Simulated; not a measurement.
# Mn4Sn8, r2SCAN: a self-consistent calculation at fixed positions

Program: an electronic-structure code (development build), plane waves with its own PAW datasets. The cell matches entry 1538365 of the Crystallography Open Database, at 1.029 times its volume per atom.

## Input

Lengths are in Å, energies in eV and positions fractional. Keys for the starting density, mixing and convergence are left out.

```yaml
crystal:
  lattice:
    - [-3.35487704, 3.35487704, 2.7385206]
    - [3.35487704, -3.35487704, 2.7385206]
    - [6.70975408, 6.70975408, -5.47704121]
  atoms:
    - { symbol: Mn, position: [0.25, 0.25, 0.0], spin: 4.5 }
    - { symbol: Mn, position: [0.25, 0.25, 0.5], spin: -4.5 }
    - { symbol: Mn, position: [0.75, 0.75, 0.0], spin: 4.5 }
    - { symbol: Mn, position: [0.75, 0.75, 0.5], spin: -4.5 }
    - { symbol: Sn, position: [0.659, 0.159, 0.409] }
    - { symbol: Sn, position: [0.659, 0.159, 0.909] }
    - { symbol: Sn, position: [0.159, 0.341, 0.25] }
    - { symbol: Sn, position: [0.159, 0.341, 0.75] }
    - { symbol: Sn, position: [0.341, 0.841, 0.091] }
    - { symbol: Sn, position: [0.341, 0.841, 0.591] }
    - { symbol: Sn, position: [0.841, 0.659, 0.25] }
    - { symbol: Sn, position: [0.841, 0.659, 0.75] }
kpoints:
  mp_grid: { grid: [4, 4, 2], shift: [0.0, 0.0, 0.5] }
magnetization:
  spin_polarized: true
scf:
  occupations: { method: gaussian, width: 0.0525 }
hamiltonian:
  pseudopotentials: { kind: paw }
  xc: r2scan
basis:
  ecutwfc: 500
```

## Result

- Free energy: -63924.8014 eV per cell, -5327.0668 eV per atom (its zero depends on the PAW datasets)
- Energy extrapolated to zero smearing: -63924.7929 eV per cell
- Valence electrons: 172
- k-points at the start of the run: 16 (the crystal's symmetry wasn't imposed)
- Spin: collinear
- Total spin moment of the cell: about 0.0 μB

Electrons near each atom are the smooth valence density's integral over a sphere (radii in Å: Mn 1.40, Sn 1.40). The spheres may overlap, only waves up to 11 Å⁻¹ are summed, and the values aren't ionic charges. The spin moments are the program's own, from other spheres that don't overlap.

| Atom | Electrons | Spin moment, μB |
|---|---|---|
| Mn 1 | 14.30 | 3.50 |
| Mn 2 | 14.30 | -3.50 |
| Mn 3 | 14.30 | 3.50 |
| Mn 4 | 14.30 | -3.50 |
| Sn 5 | 12.26 | 0.10 |
| Sn 6 | 12.26 | -0.10 |
| Sn 7 | 12.26 | 0.00 |
| Sn 8 | 12.26 | 0.00 |
| Sn 9 | 12.26 | -0.10 |
| Sn 10 | 12.26 | 0.10 |
| Sn 11 | 12.26 | 0.00 |
| Sn 12 | 12.26 | 0.00 |

Long-wave Fourier components of the smooth valence density, as its integral over the cell times exp(-iG·r), in electrons:

| h k l | d, Å | Re | Im |
|---|---|---|---|
| 0 0 2 | 4.745 | 25.3 | 0.00 |
| 1 -1 0 | 4.745 | 25.4 | 0.00 |
| 1 -1 -2 | 3.355 | 14.9 | 0.00 |
| 1 -1 2 | 3.355 | 14.9 | 0.00 |
| 1 1 -2 | 2.739 | 21.1 | 0.00 |
| 0 1 -4 | 2.632 | -44.1 | 0.00 |
| 1 0 -4 | 2.632 | 44.1 | 0.00 |
| 1 -2 2 | 2.632 | 44.1 | 0.00 |
| 2 -1 -2 | 2.632 | -44.1 | 0.00 |
| 1 -2 0 | 2.632 | -44.1 | 0.00 |
| 2 -1 0 | 2.632 | 44.1 | 0.00 |
| 0 1 2 | 2.632 | 44.1 | 0.00 |
| 1 0 2 | 2.632 | -44.1 | 0.00 |
| 0 0 4 | 2.372 | 43.8 | 0.00 |

This state isn't known to be the ground state.
